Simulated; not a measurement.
# Tl6Ge5Mg, r2SCAN: a self-consistent calculation at fixed positions

Program: an electronic-structure code (development build), plane waves with its own PAW datasets. The cell is a crystal's, with a point defect. It was generated, and needn't be a real material.

## Input

Lengths are in Å, energies in eV and positions fractional. Keys for the starting density, mixing and convergence are left out.

```yaml
crystal:
  lattice:
    - [6.112728, -0.118475, 0.009848]
    - [-3.158967, 5.468889, -0.026677]
    - [0.015041, -0.038361, 9.047763]
  atoms:
    - { symbol: Tl, position: [0.320747, 0.708011, 0.049444] }
    - { symbol: Tl, position: [0.627199, 0.256884, 0.01077] }
    - { symbol: Ge, position: [0.941516, 0.480833, 0.270785] }
    - { symbol: Ge, position: [0.527772, 0.952125, 0.262917] }
    - { symbol: Ge, position: [0.502928, 0.50223, 0.228842] }
    - { symbol: Ge, position: [0.484596, 0.017841, 0.720902] }
    - { symbol: Ge, position: [0.555024, 0.509158, 0.771842] }
    - { symbol: Tl, position: [0.958001, 0.935002, 0.377796] }
    - { symbol: Tl, position: [0.050644, 0.036391, 0.666315] }
    - { symbol: Mg, position: [0.021074, 0.009841, 0.039209] }
    - { symbol: Tl, position: [0.388613, 0.720177, 0.453729] }
    - { symbol: Tl, position: [0.659243, 0.343783, 0.499388] }
kpoints:
  mp_grid: { grid: [4, 4, 2], shift: [0.0, 0.0, 0.0] }
magnetization:
  spin_polarized: false
scf:
  occupations: { method: fermi_dirac, width: 0.1207 }
  lower_state_search: "off"
hamiltonian:
  pseudopotentials: { kind: paw }
  xc: r2scan
basis:
  ecutwfc: 500
```

## Result

- Free energy: -92182.8793 eV per cell, -7681.9066 eV per atom (its zero depends on the PAW datasets)
- Energy extrapolated to zero smearing: -92182.7586 eV per cell
- Valence electrons: 158
- k-points at the start of the run: 20
- Spin: not polarised

Electrons near each atom are the smooth valence density's integral over a sphere (radii in Å: Tl 1.40, Ge 1.40, Mg 1.40). The spheres may overlap, only waves up to 11 Å⁻¹ are summed, and the values aren't ionic charges.

| Atom | Electrons |
|---|---|
| Tl 1 | 11.50 |
| Tl 2 | 11.36 |
| Ge 3 | 12.92 |
| Ge 4 | 13.53 |
| Ge 5 | 12.91 |
| Ge 6 | 12.74 |
| Ge 7 | 12.58 |
| Tl 8 | 11.44 |
| Tl 9 | 11.34 |
| Mg 10 | 8.64 |
| Tl 11 | 11.67 |
| Tl 12 | 11.45 |

Long-wave Fourier components of the smooth valence density, as its integral over the cell times exp(-iG·r), in electrons:

| h k l | d, Å | Re | Im |
|---|---|---|---|
| 0 0 1 | 9.047 | -7.23 | -21.5 |
| 1 -1 0 | 5.409 | -5.83 | -7.73 |
| 0 1 0 | 5.407 | 4.66 | 4.14 |
| 1 0 0 | 5.234 | -33.0 | 8.00 |
| 0 1 -1 | 4.658 | -15.8 | -16.9 |
| 1 -1 1 | 4.656 | 9.99 | 14.2 |
| 1 -1 -1 | 4.628 | -13.1 | -13.1 |
| 0 1 1 | 4.624 | 8.57 | 9.43 |
| 1 0 -1 | 4.533 | -6.93 | 1.83 |
| 1 0 1 | 4.528 | 0.52 | -11.5 |
| 0 0 2 | 4.524 | -18.4 | -3.31 |
| 0 1 -2 | 3.483 | 12.3 | 4.84 |
| 1 -1 2 | 3.482 | -6.50 | -1.53 |
| 1 -1 -2 | 3.458 | -3.73 | 0.43 |

This state isn't known to be the ground state.
